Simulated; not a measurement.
# Li6Se8, a composed functional: a self-consistent calculation at fixed positions

Program: an electronic-structure code (development build), plane waves with its own PAW datasets. The cell is a known structure type with other elements put in, at an estimated volume. It was generated, and needn't be a real material.

## Input

Lengths are in Å, energies in eV and positions fractional. Keys for the starting density, mixing and convergence are left out.

```yaml
crystal:
  lattice:
    - [-3.965422, 3.965422, 3.965422]
    - [3.965422, -3.965422, 3.965422]
    - [3.965422, 3.965422, -3.965422]
  atoms:
    - { symbol: Li, position: [0.25, 0.625, 0.375] }
    - { symbol: Li, position: [0.375, 0.25, 0.625] }
    - { symbol: Li, position: [0.75, 0.875, 0.125] }
    - { symbol: Li, position: [0.125, 0.75, 0.875] }
    - { symbol: Li, position: [0.625, 0.375, 0.25] }
    - { symbol: Li, position: [0.875, 0.125, 0.75] }
    - { symbol: Se, position: [0.166, 0.166, 0.166] }
    - { symbol: Se, position: [0.834, 0.5, 0.0] }
    - { symbol: Se, position: [0.5, 0.0, 0.334] }
    - { symbol: Se, position: [0.0, 0.834, 0.5] }
    - { symbol: Se, position: [0.334, 0.5, 0.0] }
    - { symbol: Se, position: [0.666, 0.666, 0.666] }
    - { symbol: Se, position: [0.0, 0.334, 0.5] }
    - { symbol: Se, position: [0.5, 0.0, 0.834] }
kpoints:
  mp_grid: { grid: [3, 3, 3], shift: [0.0, 0.0, 0.0] }
magnetization:
  spin_polarized: false
scf:
  occupations: { method: gaussian, width: 0.0315 }
  lower_state_search: "off"
hamiltonian:
  pseudopotentials: { kind: paw }
  xc: { exchange: { b88: 0.89, rpw86: 0.11 }, correlation: pbesol }
basis:
  ecutwfc: 420
```

## Result

- Free energy: -45151.4627 eV per cell, -3225.1045 eV per atom (its zero depends on the PAW datasets)
- Energy extrapolated to zero smearing: -45151.4583 eV per cell
- Valence electrons: 146
- k-points at the start of the run: 4
- Spin: not polarised

Electrons near each atom are the smooth valence density's integral over a sphere (radii in Å: Li 1.40, Se 1.40). The spheres may overlap, only waves up to 11 Å⁻¹ are summed, and the values aren't ionic charges.

| Atom | Electrons |
|---|---|
| Li 1 | 2.73 |
| Li 2 | 2.73 |
| Li 3 | 2.73 |
| Li 4 | 2.73 |
| Li 5 | 2.73 |
| Li 6 | 2.73 |
| Se 7 | 14.83 |
| Se 8 | 14.83 |
| Se 9 | 14.83 |
| Se 10 | 14.83 |
| Se 11 | 14.83 |
| Se 12 | 14.83 |
| Se 13 | 14.83 |
| Se 14 | 14.83 |

Long-wave Fourier components of the smooth valence density, as its integral over the cell times exp(-iG·r), in electrons:

| h k l | d, Å | Re | Im |
|---|---|---|---|
| 1 1 0 | 3.238 | -30.2 | -14.4 |
| 0 1 1 | 3.238 | -30.2 | -14.4 |
| 0 1 -2 | 3.238 | -30.2 | -14.4 |
| 0 2 -1 | 3.238 | 30.2 | -14.4 |
| 1 0 1 | 3.238 | -30.2 | -14.4 |
| 1 1 -2 | 3.238 | 30.2 | 14.4 |
| 1 -2 1 | 3.238 | 30.2 | 14.4 |
| 2 0 -1 | 3.238 | -30.2 | 14.4 |
| 1 0 -2 | 3.238 | 30.2 | 14.4 |
| 2 -1 0 | 3.238 | 30.2 | -14.4 |
| 1 -2 0 | 3.238 | -30.2 | -14.4 |
| 2 -1 -1 | 3.238 | 30.2 | -14.4 |
| 2 0 0 | 2.804 | 17.7 | 0.00 |
| 0 0 2 | 2.804 | 17.7 | 0.00 |

This state isn't known to be the ground state.
